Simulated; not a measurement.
# O4F4Sb4, RPBE: a self-consistent calculation at fixed positions

Program: an electronic-structure code (development build), plane waves with its own PAW datasets. The cell is a known structure type with other elements put in, at an estimated volume, with no exact symmetry. It was generated, and needn't be a real material.

## Input

Lengths are in Å, energies in eV and positions fractional. Keys for the starting density, mixing and convergence are left out.

```yaml
crystal:
  lattice:
    - [8.92692096, 0.03567357, 0.0180594]
    - [0.01647984, 4.09483903, -0.00768559]
    - [0.01115965, -0.01028102, 5.43215707]
  atoms:
    - { symbol: O, position: [0.09568, 0.747431, 0.091319] }
    - { symbol: O, position: [0.447378, 0.265059, 0.625907] }
    - { symbol: O, position: [0.536445, 0.766589, 0.366972] }
    - { symbol: O, position: [0.964109, 0.263082, 0.93722] }
    - { symbol: F, position: [0.253583, 0.259552, 0.096692] }
    - { symbol: F, position: [0.245081, 0.760826, 0.580436] }
    - { symbol: F, position: [0.768848, 0.236059, 0.470739] }
    - { symbol: F, position: [0.732739, 0.723765, 0.979419] }
    - { symbol: Sb, position: [0.073375, 0.273119, 0.23736] }
    - { symbol: Sb, position: [0.442059, 0.723204, 0.730628] }
    - { symbol: Sb, position: [0.574208, 0.304286, 0.279617] }
    - { symbol: Sb, position: [0.911684, 0.788993, 0.78677] }
kpoints:
  mp_grid: { grid: [2, 5, 4], shift: [0.0, 0.0, 0.0] }
magnetization:
  spin_polarized: false
scf:
  occupations: { method: fermi_dirac }
  lower_state_search: "off"
hamiltonian:
  pseudopotentials: { kind: paw }
  xc: rpbe
basis:
  ecutwfc: 420
```

## Result

- Free energy: -31489.1051 eV per cell, -2624.0921 eV per atom (its zero depends on the PAW datasets)
- Energy extrapolated to zero smearing: -31489.1051 eV per cell
- Valence electrons: 112
- k-points at the start of the run: 22
- Spin: not polarised

Electrons near each atom are the smooth valence density's integral over a sphere (radii in Å: O 0.95, F 0.96, Sb 1.40). The spheres may overlap, only waves up to 11 Å⁻¹ are summed, and the values aren't ionic charges.

| Atom | Electrons |
|---|---|
| O 1 | 5.63 |
| O 2 | 5.74 |
| O 3 | 5.74 |
| O 4 | 5.77 |
| F 5 | 6.84 |
| F 6 | 6.73 |
| F 7 | 6.70 |
| F 8 | 6.75 |
| Sb 9 | 13.79 |
| Sb 10 | 13.30 |
| Sb 11 | 13.14 |
| Sb 12 | 13.02 |

Long-wave Fourier components of the smooth valence density, as its integral over the cell times exp(-iG·r), in electrons:

| h k l | d, Å | Re | Im |
|---|---|---|---|
| 1 0 0 | 8.927 | -1.65 | -0.36 |
| 0 0 1 | 5.432 | 1.89 | -2.20 |
| 1 0 1 | 4.649 | 17.9 | -1.69 |
| 1 0 -1 | 4.632 | 21.9 | 1.41 |
| 2 0 0 | 4.463 | 17.8 | -2.25 |
| 0 1 0 | 4.095 | -5.16 | 0.17 |
| 1 1 0 | 3.733 | 4.53 | -2.67 |
| 1 -1 0 | 3.711 | 5.48 | 4.13 |
| 2 0 1 | 3.455 | -36.8 | -1.72 |
| 2 0 -1 | 3.442 | 36.0 | -3.49 |
| 0 1 -1 | 3.276 | 31.1 | -1.20 |
| 0 1 1 | 3.264 | -33.6 | 7.58 |
| 1 1 -1 | 3.079 | -14.3 | -4.68 |
| 1 1 1 | 3.074 | -22.1 | 3.07 |

This state isn't known to be the ground state.
